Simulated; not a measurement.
# MnEuO2, a composed functional: a self-consistent calculation at fixed positions

Program: an electronic-structure code (development build), plane waves with its own PAW datasets. The cell is a known structure type with other elements put in, at an estimated volume. It was generated, and needn't be a real material.

## Input

Lengths are in Å, energies in eV and positions fractional. Keys for the starting density, mixing and convergence are left out.

```yaml
crystal:
  lattice:
    - [1.826344, 3.163319, 0.0]
    - [-1.826344, 3.163319, 0.0]
    - [0.0, -2.108879, 5.725564]
  atoms:
    - { symbol: Mn, position: [0.0, 0.0, 0.0] }
    - { symbol: Eu, position: [0.5, 0.5, 0.5] }
    - { symbol: O, position: [0.108, 0.108, 0.324] }
    - { symbol: O, position: [0.892, 0.892, 0.676] }
kpoints:
  mp_grid: { grid: [6, 6, 3], shift: [0.5, 0.5, 0.5] }
magnetization:
  spin_polarized: false
scf:
  occupations: { method: fermi_dirac }
hamiltonian:
  pseudopotentials: { kind: paw }
  xc: { exchange: r2scan, correlation: pbesol }
basis:
  ecutwfc: 500
```

## Result

- Free energy: -13834.2457 eV per cell, -3458.5614 eV per atom (its zero depends on the PAW datasets)
- Energy extrapolated to zero smearing: -13834.1963 eV per cell
- Valence electrons: 44
- k-points at the start of the run: 54 (the crystal's symmetry wasn't imposed)
- Spin: not polarised

Electrons near each atom are the smooth valence density's integral over a sphere (radii in Å: Mn 1.40, Eu 1.40, O 0.95). The spheres may overlap, only waves up to 11 Å⁻¹ are summed, and the values aren't ionic charges.

| Atom | Electrons |
|---|---|
| Mn 1 | 14.65 |
| Eu 2 | 14.77 |
| O 3 | 5.78 |
| O 4 | 5.78 |

Long-wave Fourier components of the smooth valence density, as its integral over the cell times exp(-iG·r), in electrons:

| h k l | d, Å | Re | Im |
|---|---|---|---|
| 0 0 1 | 5.726 | -5.69 | 0.00 |
| 0 1 0 | 3.111 | 7.83 | 0.00 |
| 1 0 0 | 3.111 | 7.83 | 0.00 |
| 1 1 -1 | 3.111 | 7.82 | 0.00 |
| 0 1 -1 | 2.968 | 21.6 | 0.00 |
| 1 0 -1 | 2.968 | 21.6 | 0.00 |
| 1 1 0 | 2.968 | 21.6 | 0.00 |
| 0 0 2 | 2.863 | 14.2 | 0.00 |
| 0 1 1 | 2.547 | 10.0 | 0.00 |
| 1 0 1 | 2.547 | 10.0 | 0.00 |
| 1 1 -2 | 2.547 | 10.0 | 0.00 |
| 0 1 -2 | 2.327 | -5.81 | 0.00 |
| 1 0 -2 | 2.327 | -5.81 | 0.00 |
| 1 1 1 | 2.327 | -5.81 | 0.00 |

This state isn't known to be the ground state.
